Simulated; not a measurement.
# GaFe2, r2SCAN: a self-consistent calculation at fixed positions

Program: an electronic-structure code (development build), plane waves with its own PAW datasets. The cell is a crystal's, with a point defect. It was generated, and needn't be a real material.

## Input

Lengths are in Å, energies in eV and positions fractional. Keys for the starting density, mixing and convergence are left out.

```yaml
crystal:
  lattice:
    - [-0.043296, 2.935423, 2.963875]
    - [2.920788, 0.064, 2.856579]
    - [2.967974, 2.875313, 0.016813]
  atoms:
    - { symbol: Ga, position: [0.499432, 0.503418, 0.490582] }
    - { symbol: Fe, position: [0.249521, 0.21487, 0.252426] }
    - { symbol: Fe, position: [0.757138, 0.721575, 0.791652] }
kpoints:
  mp_grid: { grid: [5, 6, 5], shift: [0.5, 0.5, 0.0] }
magnetization:
  spin_polarized: false
scf:
  occupations: { method: fermi_dirac, width: 0.035 }
  lower_state_search: "off"
hamiltonian:
  pseudopotentials: { kind: paw }
  xc: r2scan
basis:
  ecutwfc: 500
```

## Result

- Free energy: -12757.5581 eV per cell, -4252.5194 eV per atom (its zero depends on the PAW datasets)
- Energy extrapolated to zero smearing: -12757.5350 eV per cell
- Valence electrons: 45
- k-points at the start of the run: 75
- Spin: not polarised

Electrons near each atom are the smooth valence density's integral over a sphere (radii in Å: Ga 1.40, Fe 1.40). The spheres may overlap, only waves up to 11 Å⁻¹ are summed, and the values aren't ionic charges.

| Atom | Electrons |
|---|---|
| Ga 1 | 12.45 |
| Fe 2 | 15.46 |
| Fe 3 | 15.45 |

Long-wave Fourier components of the smooth valence density, as its integral over the cell times exp(-iG·r), in electrons:

| h k l | d, Å | Re | Im |
|---|---|---|---|
| 1 0 0 | 3.445 | -9.17 | -0.05 |
| 1 1 1 | 3.379 | -13.8 | -0.56 |
| 0 0 1 | 3.349 | -6.61 | -1.00 |
| 0 1 0 | 3.279 | -8.98 | 0.33 |
| 0 1 1 | 2.965 | -13.3 | -1.03 |
| 1 1 0 | 2.899 | -13.0 | -4.15 |
| 1 0 1 | 2.871 | -12.8 | 4.07 |
| 1 0 -1 | 2.106 | 24.6 | 1.66 |
| 2 1 1 | 2.085 | 24.3 | 0.65 |
| 1 1 2 | 2.065 | 23.6 | -0.91 |
| 1 -1 0 | 2.060 | 23.9 | -3.60 |
| 1 2 1 | 2.042 | 23.4 | 4.14 |
| 0 1 -1 | 1.998 | 22.6 | 4.97 |
| 1 -1 -1 | 1.800 | -4.48 | 0.06 |

This state isn't known to be the ground state.
